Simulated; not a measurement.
# FeSc3B4, r2SCANh: a self-consistent calculation at fixed positions

Program: an electronic-structure code (development build), plane waves with its own PAW datasets. The cell is a known structure type with other elements put in, at an estimated volume. It was generated, and needn't be a real material.

## Input

Lengths are in Å, energies in eV and positions fractional. Keys for the starting density, mixing and convergence are left out.

```yaml
crystal:
  lattice:
    - [0.0, 4.388774, 0.0]
    - [3.374262, 0.0, 0.0]
    - [1.687131, 2.194387, -6.057576]
  atoms:
    - { symbol: Fe, position: [0.0, 0.5, 0.0] }
    - { symbol: Sc, position: [0.5, 0.0, 0.0] }
    - { symbol: Sc, position: [0.81111, 0.81111, 0.37778] }
    - { symbol: Sc, position: [0.18889, 0.18889, 0.62222] }
    - { symbol: B, position: [0.4598, 0.6252, 0.7496] }
    - { symbol: B, position: [0.7906, 0.6252, 0.7496] }
    - { symbol: B, position: [0.5402, 0.3748, 0.2504] }
    - { symbol: B, position: [0.2094, 0.3748, 0.2504] }
kpoints:
  mp_grid: { grid: [3, 4, 2], shift: [0, 0, 0] }
magnetization:
  spin_polarized: false
scf:
  occupations: { method: fermi_dirac, width: 0.0398 }
hamiltonian:
  pseudopotentials: { kind: paw }
  xc: r2scanh
basis:
  ecutwfc: 500
```

## Result

The hybrid ran on the mesh above. Its free energy and density were then corrected to a 4×6×3 mesh, by adding the change that an r2SCAN run showed between the two meshes.

- Free energy: -11531.6505 eV per cell, -1441.4563 eV per atom (its zero depends on the PAW datasets)
- Valence electrons: 61
- k-points at the start of the run: 14
- Spin: not polarised

Electrons near each atom are the smooth valence density's integral over a sphere (radii in Å: Fe 1.40, Sc 1.40, B 1.15). The spheres may overlap, only waves up to 11 Å⁻¹ are summed, and the values aren't ionic charges.

| Atom | Electrons |
|---|---|
| Fe 1 | 16.28 |
| Sc 2 | 10.03 |
| Sc 3 | 9.91 |
| Sc 4 | 9.91 |
| B 5 | 3.46 |
| B 6 | 3.46 |
| B 7 | 3.46 |
| B 8 | 3.46 |

Long-wave Fourier components of the smooth valence density, as its integral over the cell times exp(-iG·r), in electrons:

| h k l | d, Å | Re | Im |
|---|---|---|---|
| 0 0 1 | 6.058 | 10.5 | 0.00 |
| 1 0 0 | 4.126 | 8.30 | 0.00 |
| 1 0 1 | 4.126 | 8.31 | 0.00 |
| 0 1 0 | 3.251 | -4.87 | 0.00 |
| 0 1 1 | 3.251 | -4.88 | 0.00 |
| 0 0 2 | 3.029 | 12.4 | 0.00 |
| 1 0 -1 | 2.972 | -4.23 | 0.00 |
| 1 0 2 | 2.972 | -4.24 | 0.00 |
| 1 1 1 | 2.675 | -2.34 | 0.00 |
| 1 -1 0 | 2.675 | -2.34 | 0.00 |
| 0 1 2 | 2.589 | -11.5 | 0.00 |
| 0 1 -1 | 2.589 | -11.6 | 0.00 |
| 1 1 0 | 2.447 | -22.6 | 0.00 |
| 1 1 2 | 2.447 | -22.6 | 0.00 |

This state isn't known to be the ground state.
